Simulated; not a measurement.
# Mo2O4, LDA with spin-orbit coupling: a self-consistent calculation at fixed positions

Program: an electronic-structure code (development build), plane waves with its own PAW datasets. The cell matches entry 1533435 of the Crystallography Open Database, at 1.031 times its volume per atom.

## Input

Lengths are in Å, energies in eV and positions fractional. Keys for the starting density, mixing and convergence are left out.

```yaml
crystal:
  lattice:
    - [4.896827, 0.0, 0.0]
    - [0.0, 4.896827, 0.0]
    - [0.0, 0.0, 2.842348]
  atoms:
    - { symbol: Mo, position: [0.0, 0.0, 0.0], spin: 2, spin_axis: [1.0, 0.0, 0.0] }
    - { symbol: Mo, position: [0.5, 0.5, 0.5], spin: 2, spin_axis: [1.0, 0.0, 0.0] }
    - { symbol: O, position: [0.3018, 0.3018, 0.0] }
    - { symbol: O, position: [0.1982, 0.8018, 0.5] }
    - { symbol: O, position: [0.6982, 0.6982, 0.0] }
    - { symbol: O, position: [0.8018, 0.1982, 0.5] }
kpoints:
  mp_grid: { grid: [4, 4, 6], shift: [0.0, 0.0, 0.5] }
magnetization:
  noncollinear: true
  spin_orbit: true
scf:
  occupations: { method: methfessel_paxton, width: 0.0244 }
hamiltonian:
  pseudopotentials: { kind: paw_fr }
  xc: lda
basis:
  ecutwfc: 420
```

## Result

- Free energy: -11910.1325 eV per cell, -1985.0221 eV per atom (its zero depends on the PAW datasets)
- Energy extrapolated to zero smearing: -11910.1326 eV per cell
- Valence electrons: 52
- k-points at the start of the run: 27
- Spin: spinor wavefunctions
- Total spin moment of the cell: about (0.3, 0.0, 0.0) μB

Electrons near each atom are the smooth valence density's integral over a sphere (radii in Å: Mo 1.40, O 0.95). The spheres may overlap, only waves up to 11 Å⁻¹ are summed, and the values aren't ionic charges. The spin moments are the program's own, under a smooth weight round each atom that overlaps its neighbours', so an atom can show some of a neighbour's spin and they needn't add up to the total.

| Atom | Electrons | Spin moment (x, y, z), μB |
|---|---|---|
| Mo 1 | 13.28 | 0.12, 0.02, 0.00 |
| Mo 2 | 13.28 | 0.12, -0.02, 0.00 |
| O 3 | 5.75 | 0.03, 0.00, 0.00 |
| O 4 | 5.75 | 0.03, 0.00, 0.00 |
| O 5 | 5.75 | 0.03, 0.00, 0.00 |
| O 6 | 5.75 | 0.03, 0.00, 0.00 |

Long-wave Fourier components of the smooth valence density, as its integral over the cell times exp(-iG·r), in electrons:

| h k l | d, Å | Re | Im |
|---|---|---|---|
| 1 1 0 | 3.463 | 19.2 | 0.00 |
| 1 -1 0 | 3.463 | 19.2 | 0.00 |
| 0 1 1 | 2.458 | 7.20 | 0.00 |
| 0 1 -1 | 2.458 | 7.20 | 0.00 |
| 1 0 1 | 2.458 | 7.20 | 0.00 |
| 1 0 -1 | 2.458 | 7.20 | 0.00 |
| 0 2 0 | 2.448 | 0.05 | 0.00 |
| 2 0 0 | 2.448 | 0.05 | 0.00 |
| 1 1 1 | 2.197 | -12.1 | 0.00 |
| 1 1 -1 | 2.197 | -12.1 | 0.00 |
| 1 -1 1 | 2.197 | 12.1 | 0.00 |
| 1 -1 -1 | 2.197 | 12.1 | 0.00 |
| 1 2 0 | 2.190 | 7.83 | 0.00 |
| 1 -2 0 | 2.190 | -7.83 | 0.00 |

This state isn't known to be the ground state.
